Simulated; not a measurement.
# BaTl2Ag2, revPBE: a self-consistent calculation at fixed positions

Program: an electronic-structure code (development build), plane waves with its own PAW datasets. The cell is a known structure type with other elements put in, at an estimated volume. It was generated, and needn't be a real material.

## Input

Lengths are in Å, energies in eV and positions fractional. Keys for the starting density, mixing and convergence are left out.

```yaml
crystal:
  lattice:
    - [0.0, 4.972764, 0.0]
    - [4.972764, 0.0, 0.0]
    - [2.486382, 2.486382, -5.867035]
  atoms:
    - { symbol: Ba, position: [0.0, 0.0, 0.0] }
    - { symbol: Tl, position: [0.75, 0.25, 0.5] }
    - { symbol: Tl, position: [0.25, 0.75, 0.5] }
    - { symbol: Ag, position: [0.376, 0.376, 0.248] }
    - { symbol: Ag, position: [0.624, 0.624, 0.752] }
kpoints:
  mp_grid: { grid: [4, 4, 3], shift: [0.5, 0.5, 0.0] }
magnetization:
  spin_polarized: false
scf:
  occupations: { method: gaussian, width: 0.0374 }
  lower_state_search: "off"
hamiltonian:
  pseudopotentials: { kind: paw }
  xc: revpbe
basis:
  ecutwfc: 420
```

## Result

- Free energy: -44059.3532 eV per cell, -8811.8706 eV per atom (its zero depends on the PAW datasets)
- Energy extrapolated to zero smearing: -44059.3521 eV per cell
- Valence electrons: 74
- k-points at the start of the run: 16
- Spin: not polarised

Electrons near each atom are the smooth valence density's integral over a sphere (radii in Å: Ba 1.40, Tl 1.40, Ag 1.40). The spheres may overlap, only waves up to 11 Å⁻¹ are summed, and the values aren't ionic charges.

| Atom | Electrons |
|---|---|
| Ba 1 | 7.33 |
| Tl 2 | 11.32 |
| Tl 3 | 11.32 |
| Ag 4 | 18.04 |
| Ag 5 | 18.04 |

Long-wave Fourier components of the smooth valence density, as its integral over the cell times exp(-iG·r), in electrons:

| h k l | d, Å | Re | Im |
|---|---|---|---|
| 0 0 1 | 5.867 | -14.0 | 0.00 |
| 0 1 0 | 4.579 | -16.6 | 0.00 |
| 0 1 1 | 4.579 | -16.6 | 0.00 |
| 1 0 0 | 4.579 | -16.6 | 0.00 |
| 1 0 1 | 4.579 | -16.6 | 0.00 |
| 1 1 1 | 3.516 | 16.2 | 0.00 |
| 1 -1 0 | 3.516 | 16.2 | 0.00 |
| 0 1 2 | 3.074 | 21.4 | 0.00 |
| 0 1 -1 | 3.074 | 21.4 | 0.00 |
| 1 0 2 | 3.074 | 21.4 | 0.00 |
| 1 0 -1 | 3.074 | 21.4 | 0.00 |
| 1 1 0 | 3.016 | 17.6 | 0.00 |
| 1 1 2 | 3.016 | 17.6 | 0.00 |
| 1 -1 1 | 3.016 | 17.6 | 0.00 |

This state isn't known to be the ground state.
